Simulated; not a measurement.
# Ta2Cr4O8, PBE +U: a self-consistent calculation at fixed positions

Program: an electronic-structure code (development build), plane waves with its own PAW datasets. The cell is a known structure type with other elements put in, then strained and with its atoms displaced. It was generated, and needn't be a real material.

## Input

Lengths are in Å, energies in eV and positions fractional. Keys for the starting density, mixing and convergence are left out.

```yaml
crystal:
  lattice:
    - [-0.002818, 4.185947, 4.173779]
    - [4.212819, -0.017722, 4.188682]
    - [4.193272, 4.181304, 0.001825]
  atoms:
    - { symbol: Ta, position: [0.128302, 0.122393, 0.135597] }
    - { symbol: Ta, position: [0.892591, 0.853042, 0.867322] }
    - { symbol: Cr, position: [0.511349, 0.492995, 0.484692] }
    - { symbol: Cr, position: [0.004507, 0.493546, 0.503421] }
    - { symbol: Cr, position: [0.51815, 0.510561, 0.981279] }
    - { symbol: Cr, position: [0.468082, 0.011091, 0.508557] }
    - { symbol: O, position: [0.242974, 0.282265, 0.276272] }
    - { symbol: O, position: [0.264752, 0.74859, 0.756333] }
    - { symbol: O, position: [0.274615, 0.255972, 0.675176] }
    - { symbol: O, position: [0.744516, 0.285201, 0.732661] }
    - { symbol: O, position: [0.725785, 0.273962, 0.277781] }
    - { symbol: O, position: [0.741862, 0.736588, 0.73057] }
    - { symbol: O, position: [0.278778, 0.731517, 0.232514] }
    - { symbol: O, position: [0.709224, 0.692316, 0.325289] }
kpoints:
  mp_grid: { grid: [4, 4, 4], shift: [0.5, 0.5, 0.5] }
magnetization:
  spin_polarized: true
scf:
  occupations: { method: fermi_dirac, width: 0.0111 }
hamiltonian:
  pseudopotentials: { kind: paw }
  xc: pbe
  hubbard:
    projectors: all-electron-ortho-atomic
    sites: [{ species: Cr, l: d, u_eff: 3.89 }]
basis:
  ecutwfc: 420
```

## Result

- Free energy: -37905.5058 eV per cell, -2707.5361 eV per atom (its zero depends on the PAW datasets)
- Energy extrapolated to zero smearing: -37905.5050 eV per cell
- Valence electrons: 130
- k-points at the start of the run: 32
- Spin: collinear
- Total spin moment of the cell: about 0.2 μB

Electrons near each atom are the smooth valence density's integral over a sphere (radii in Å: Ta 1.40, Cr 1.40, O 0.95). The spheres may overlap, only waves up to 11 Å⁻¹ are summed, and the values aren't ionic charges. The spin moments are the program's own, from other spheres that don't overlap.

| Atom | Electrons | Spin moment, μB |
|---|---|---|
| Ta 1 | 11.59 | 0.08 |
| Ta 2 | 11.73 | 0.03 |
| Cr 3 | 15.04 | 2.30 |
| Cr 4 | 14.48 | -2.61 |
| Cr 5 | 14.12 | -2.80 |
| Cr 6 | 14.45 | 2.60 |
| O 7 | 5.88 | 0.02 |
| O 8 | 5.91 | -0.02 |
| O 9 | 5.93 | -0.01 |
| O 10 | 5.80 | 0.04 |
| O 11 | 5.86 | -0.04 |
| O 12 | 5.88 | 0.02 |
| O 13 | 5.85 | 0.02 |
| O 14 | 5.90 | -0.01 |

Long-wave Fourier components of the smooth valence density, as its integral over the cell times exp(-iG·r), in electrons:

| h k l | d, Å | Re | Im |
|---|---|---|---|
| 0 1 0 | 4.861 | -17.0 | -0.20 |
| 1 0 0 | 4.838 | -13.6 | -1.44 |
| 1 1 1 | 4.834 | 13.0 | -0.69 |
| 0 0 1 | 4.831 | -17.8 | 1.11 |
| 0 1 1 | 4.204 | -2.11 | 7.21 |
| 1 0 1 | 4.192 | -0.56 | 1.49 |
| 1 1 0 | 4.180 | 0.71 | -7.48 |
| 1 -1 0 | 2.977 | 13.3 | -5.98 |
| 1 2 1 | 2.970 | -12.8 | -1.63 |
| 0 1 -1 | 2.965 | 14.9 | 3.33 |
| 1 1 2 | 2.961 | -14.6 | 4.79 |
| 1 0 -1 | 2.958 | 14.4 | -0.26 |
| 2 1 1 | 2.956 | -12.5 | -2.89 |
| 0 2 1 | 2.541 | -22.1 | -2.58 |

A later search on this cell and these settings reached a state 3.9 meV per atom lower, so the state above isn't the ground state.
